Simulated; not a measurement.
# CdHgO2, a composed functional: a self-consistent calculation at fixed positions

Program: an electronic-structure code (development build), plane waves with its own PAW datasets. The cell is disordered. It was generated, and needn't be a real material.

## Input

Lengths are in Å, energies in eV and positions fractional. Keys for the starting density, mixing and convergence are left out.

```yaml
crystal:
  lattice:
    - [4.003755, -0.026735, -0.852584]
    - [0.28144, 4.292005, -0.77388]
    - [-0.23932, 0.135286, 3.606095]
  atoms:
    - { symbol: Cd, position: [0.584734, 0.388249, 0.433669] }
    - { symbol: Hg, position: [0.018926, 0.024212, 0.004916] }
    - { symbol: O, position: [0.44554, 0.929438, 0.662646] }
    - { symbol: O, position: [0.0602, 0.680031, 0.457702] }
kpoints:
  mp_grid: { grid: [5, 4, 5], shift: [0.0, 0.5, 0.5] }
magnetization:
  spin_polarized: false
scf:
  occupations: { method: gaussian, width: 0.1023 }
  lower_state_search: "off"
hamiltonian:
  pseudopotentials: { kind: paw }
  xc: { exchange: r2scan, correlation: pbe }
basis:
  ecutwfc: 500
```

## Result

- Free energy: -23225.9764 eV per cell, -5806.4941 eV per atom (its zero depends on the PAW datasets)
- Energy extrapolated to zero smearing: -23225.9754 eV per cell
- Valence electrons: 52
- k-points at the start of the run: 50
- Spin: not polarised

Electrons near each atom are the smooth valence density's integral over a sphere (radii in Å: Cd 1.40, Hg 1.40, O 0.95). The spheres may overlap, only waves up to 11 Å⁻¹ are summed, and the values aren't ionic charges.

| Atom | Electrons |
|---|---|
| Cd 1 | 18.56 |
| Hg 2 | 18.53 |
| O 3 | 5.48 |
| O 4 | 5.52 |

Long-wave Fourier components of the smooth valence density, as its integral over the cell times exp(-iG·r), in electrons:

| h k l | d, Å | Re | Im |
|---|---|---|---|
| 0 1 0 | 4.318 | 5.64 | -5.88 |
| 1 0 0 | 3.932 | 1.46 | 2.62 |
| 0 0 1 | 3.453 | -6.66 | -3.54 |
| 1 0 -1 | 3.018 | 17.7 | -5.01 |
| 1 1 0 | 2.993 | 21.7 | 0.26 |
| 0 1 -1 | 2.876 | 24.8 | -6.31 |
| 1 -1 0 | 2.828 | 8.74 | -14.1 |
| 1 1 -1 | 2.671 | -2.80 | 0.25 |
| 0 1 1 | 2.547 | 15.1 | 7.90 |
| 1 -1 -1 | 2.314 | 15.7 | 16.0 |
| 1 0 1 | 2.311 | 19.6 | -4.56 |
| 0 2 0 | 2.159 | 9.96 | 7.29 |
| 1 -1 1 | 2.080 | 4.55 | 7.02 |
| 1 1 1 | 1.997 | 3.63 | -11.1 |

This state isn't known to be the ground state.
